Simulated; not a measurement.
# NbCrF6, PBEsol with spin-orbit coupling: a self-consistent calculation at fixed positions

Program: an electronic-structure code (development build), plane waves with its own PAW datasets. The cell matches entry 4030623 of the Crystallography Open Database, at 0.975 times its volume per atom.

## Input

Lengths are in Å, energies in eV and positions fractional. Keys for the starting density, mixing and convergence are left out.

```yaml
crystal:
  lattice:
    - [0.0, 5.492743, 0.0]
    - [5.492743, 0.0, 0.0]
    - [2.746371, 2.746371, -4.190296]
  atoms:
    - { symbol: Nb, position: [0.0, 0.0, 0.0], spin: 1, spin_axis: [0.48068, 0.48068, -0.73341] }
    - { symbol: Cr, position: [0.5, 0.5, 0.0], spin: 3, spin_axis: [0.48068, 0.48068, -0.73341] }
    - { symbol: F, position: [0.244, 0.244, 0.0] }
    - { symbol: F, position: [0.244, 0.756, 0.0] }
    - { symbol: F, position: [0.756, 0.756, 0.0] }
    - { symbol: F, position: [0.756, 0.244, 0.0] }
    - { symbol: F, position: [0.216, 0.216, 0.568] }
    - { symbol: F, position: [0.784, 0.784, 0.432] }
kpoints:
  mp_grid: { grid: [4, 4, 4], shift: [0.0, 0.0, 0.0] }
magnetization:
  noncollinear: true
  spin_orbit: true
scf:
  occupations: { method: fermi_dirac, width: 0.0126 }
hamiltonian:
  pseudopotentials: { kind: paw_fr }
  xc: pbesol
basis:
  ecutwfc: 420
```

## Result

- Free energy: -12651.8782 eV per cell, -1581.4848 eV per atom (its zero depends on the PAW datasets)
- Energy extrapolated to zero smearing: -12651.8757 eV per cell
- Valence electrons: 69
- k-points at the start of the run: 24
- Spin: spinor wavefunctions
- Total spin moment of the cell: about (0.2, 0.2, -3.4) μB

Electrons near each atom are the smooth valence density's integral over a sphere (radii in Å: Nb 1.40, Cr 1.40, F 0.96). The spheres may overlap, only waves up to 11 Å⁻¹ are summed, and the values aren't ionic charges. The spin moments are the program's own, under a smooth weight round each atom that overlaps its neighbours', so an atom can show some of a neighbour's spin and they needn't add up to the total.

| Atom | Electrons | Spin moment (x, y, z), μB |
|---|---|---|
| Nb 1 | 13.03 | -0.02, -0.02, 0.38 |
| Cr 2 | 13.43 | 0.18, 0.18, -3.38 |
| F 3 | 6.80 | 0.01, 0.01, -0.09 |
| F 4 | 6.80 | 0.01, 0.01, -0.09 |
| F 5 | 6.80 | 0.01, 0.01, -0.09 |
| F 6 | 6.80 | 0.01, 0.01, -0.09 |
| F 7 | 6.79 | 0.00, 0.00, -0.06 |
| F 8 | 6.79 | 0.00, 0.00, -0.06 |

Long-wave Fourier components of the smooth valence density, as its integral over the cell times exp(-iG·r), in electrons:

| h k l | d, Å | Re | Im |
|---|---|---|---|
| 0 1 0 | 4.594 | 1.51 | 0.00 |
| 1 0 0 | 4.594 | 1.51 | 0.00 |
| 0 1 1 | 4.594 | 1.51 | 0.00 |
| 1 0 1 | 4.594 | 1.51 | 0.00 |
| 0 0 1 | 4.190 | 33.3 | 0.00 |
| 1 -1 0 | 3.884 | 31.2 | 0.00 |
| 1 1 1 | 3.884 | 31.2 | 0.00 |
| 1 1 0 | 2.849 | 5.77 | 0.00 |
| 1 -1 1 | 2.849 | 5.77 | 0.00 |
| 1 -1 -1 | 2.849 | 5.77 | 0.00 |
| 1 1 2 | 2.849 | 5.77 | 0.00 |
| 0 2 1 | 2.746 | 4.62 | 0.00 |
| 2 0 1 | 2.746 | 4.62 | 0.00 |
| 0 1 -1 | 2.490 | -7.90 | 0.00 |

This state isn't known to be the ground state.
